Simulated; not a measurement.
# Ni2LaSi2, a composed functional: a self-consistent calculation at fixed positions

Program: an electronic-structure code (development build), plane waves with its own PAW datasets. The cell is strained, with displaced atoms. It was generated, and needn't be a real material.

## Input

Lengths are in Å, energies in eV and positions fractional. Keys for the starting density, mixing and convergence are left out.

```yaml
crystal:
  lattice:
    - [-0.068933, 4.104804, -0.024434]
    - [3.91384, -0.068933, -0.055099]
    - [1.987571, 2.046813, -4.9301]
  atoms:
    - { symbol: Ni, position: [0.734077, 0.261831, 0.499347] }
    - { symbol: Ni, position: [0.253715, 0.73713, 0.50054] }
    - { symbol: La, position: [0.996209, 0.998391, 0.995255] }
    - { symbol: Si, position: [0.374771, 0.400426, 0.259004] }
    - { symbol: Si, position: [0.619775, 0.626487, 0.748606] }
kpoints:
  mp_grid: { grid: [5, 5, 4], shift: [0.0, 0.5, 0.0] }
magnetization:
  spin_polarized: false
scf:
  occupations: { method: fermi_dirac, width: 0.039 }
  lower_state_search: "off"
hamiltonian:
  pseudopotentials: { kind: paw }
  xc:
    exchange: { pbe: { weight: 1.0, kappa: 0.925, mu: 0.1689 } }
    correlation: lyp
basis:
  ecutwfc: 420
```

## Result

- Free energy: -19095.4262 eV per cell, -3819.0852 eV per atom (its zero depends on the PAW datasets)
- Energy extrapolated to zero smearing: -19095.4161 eV per cell
- Valence electrons: 55
- k-points at the start of the run: 51
- Spin: not polarised

Electrons near each atom are the smooth valence density's integral over a sphere (radii in Å: Ni 1.38, La 1.40, Si 1.40). The spheres may overlap, only waves up to 11 Å⁻¹ are summed, and the values aren't ionic charges.

| Atom | Electrons |
|---|---|
| Ni 1 | 17.98 |
| Ni 2 | 18.00 |
| La 3 | 8.36 |
| Si 4 | 3.79 |
| Si 5 | 3.71 |

Long-wave Fourier components of the smooth valence density, as its integral over the cell times exp(-iG·r), in electrons:

| h k l | d, Å | Re | Im |
|---|---|---|---|
| 0 0 1 | 4.889 | -25.0 | 0.21 |
| 1 0 1 | 3.800 | 5.14 | 0.40 |
| 1 0 0 | 3.766 | 1.12 | 0.02 |
| 0 1 1 | 3.667 | 5.47 | 0.47 |
| 0 1 0 | 3.597 | 0.45 | 0.28 |
| 1 -1 0 | 2.881 | -20.8 | -0.66 |
| 1 1 1 | 2.783 | -21.1 | -1.07 |
| 1 0 2 | 2.568 | 2.21 | 0.14 |
| 0 1 2 | 2.539 | 2.08 | 0.05 |
| 1 0 -1 | 2.536 | 5.19 | 0.07 |
| 1 -1 -1 | 2.495 | 27.0 | 0.78 |
| 0 1 -1 | 2.470 | 5.37 | -0.10 |
| 1 -1 1 | 2.470 | 26.9 | 0.97 |
| 1 1 2 | 2.449 | 26.7 | 1.31 |

This state isn't known to be the ground state.
